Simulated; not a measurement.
# B2Na2P4K4, a composed functional: a self-consistent calculation at fixed positions

Program: an electronic-structure code (development build), plane waves with its own PAW datasets. The cell is a known structure type with other elements put in, at an estimated volume, with no exact symmetry. It was generated, and needn't be a real material.

## Input

Lengths are in Å, energies in eV and positions fractional. Keys for the starting density, mixing and convergence are left out.

```yaml
crystal:
  lattice:
    - [-0.04057748, 5.12435347, -0.0363996]
    - [6.34360553, -2.6131157, -0.00016845]
    - [-0.05416013, 2.63814869, -10.49946043]
  atoms:
    - { symbol: B, position: [0.504097, 0.999611, 0.998117] }
    - { symbol: Na, position: [0.298915, 0.458266, 0.86357] }
    - { symbol: Na, position: [0.707772, 0.540096, 0.130674] }
    - { symbol: P, position: [0.450944, 0.301688, 0.376285] }
    - { symbol: P, position: [0.529291, 0.689985, 0.628966] }
    - { symbol: K, position: [0.02705, 0.847721, 0.814226] }
    - { symbol: K, position: [0.975552, 0.157501, 0.179038] }
    - { symbol: B, position: [0.486987, 0.49426, 0.500739] }
    - { symbol: P, position: [0.341557, 0.757827, 0.097151] }
    - { symbol: P, position: [0.658745, 0.241364, 0.9121] }
    - { symbol: K, position: [0.181136, 0.766065, 0.407506] }
    - { symbol: K, position: [0.844125, 0.243205, 0.589272] }
kpoints:
  mp_grid: { grid: [4, 3, 2], shift: [0.0, 0.0, 0.5] }
magnetization:
  spin_polarized: false
scf:
  occupations: { method: fermi_dirac }
  lower_state_search: "off"
hamiltonian:
  pseudopotentials: { kind: paw }
  xc: { exchange: { slater: 0.22, pbe: 0.78 }, correlation: pbe }
basis:
  ecutwfc: 420
```

## Result

- Free energy: -12350.0628 eV per cell, -1029.1719 eV per atom (its zero depends on the PAW datasets)
- Energy extrapolated to zero smearing: -12350.0628 eV per cell
- Valence electrons: 80
- k-points at the start of the run: 12
- Spin: not polarised

Electrons near each atom are the smooth valence density's integral over a sphere (radii in Å: B 1.15, Na 1.40, P 1.39, K 1.40). The spheres may overlap, only waves up to 11 Å⁻¹ are summed, and the values aren't ionic charges.

| Atom | Electrons |
|---|---|
| B 1 | 2.93 |
| Na 2 | 8.28 |
| Na 3 | 8.28 |
| P 4 | 4.65 |
| P 5 | 4.60 |
| K 6 | 7.81 |
| K 7 | 7.81 |
| B 8 | 2.98 |
| P 9 | 4.58 |
| P 10 | 4.67 |
| K 11 | 7.83 |
| K 12 | 7.83 |

Long-wave Fourier components of the smooth valence density, as its integral over the cell times exp(-iG·r), in electrons:

| h k l | d, Å | Re | Im |
|---|---|---|---|
| 0 0 1 | 10.480 | 5.56 | 0.13 |
| 0 1 0 | 6.323 | -8.68 | -0.39 |
| 0 1 -1 | 5.414 | 0.21 | 0.24 |
| 0 1 1 | 5.413 | -1.91 | -0.39 |
| 0 0 2 | 5.240 | 2.43 | -0.51 |
| 1 -1 1 | 4.669 | 0.14 | 0.13 |
| 1 -1 0 | 4.642 | 0.21 | 0.73 |
| 1 0 1 | 4.620 | 0.74 | 1.43 |
| 1 0 0 | 4.594 | 0.80 | -1.08 |
| 0 1 -2 | 4.035 | 1.62 | -1.49 |
| 0 1 2 | 4.034 | -6.76 | -0.37 |
| 1 -1 2 | 3.967 | -0.92 | 0.12 |
| 1 0 2 | 3.937 | 12.3 | -0.49 |
| 1 -1 -1 | 3.918 | 10.4 | -1.35 |

This state isn't known to be the ground state.
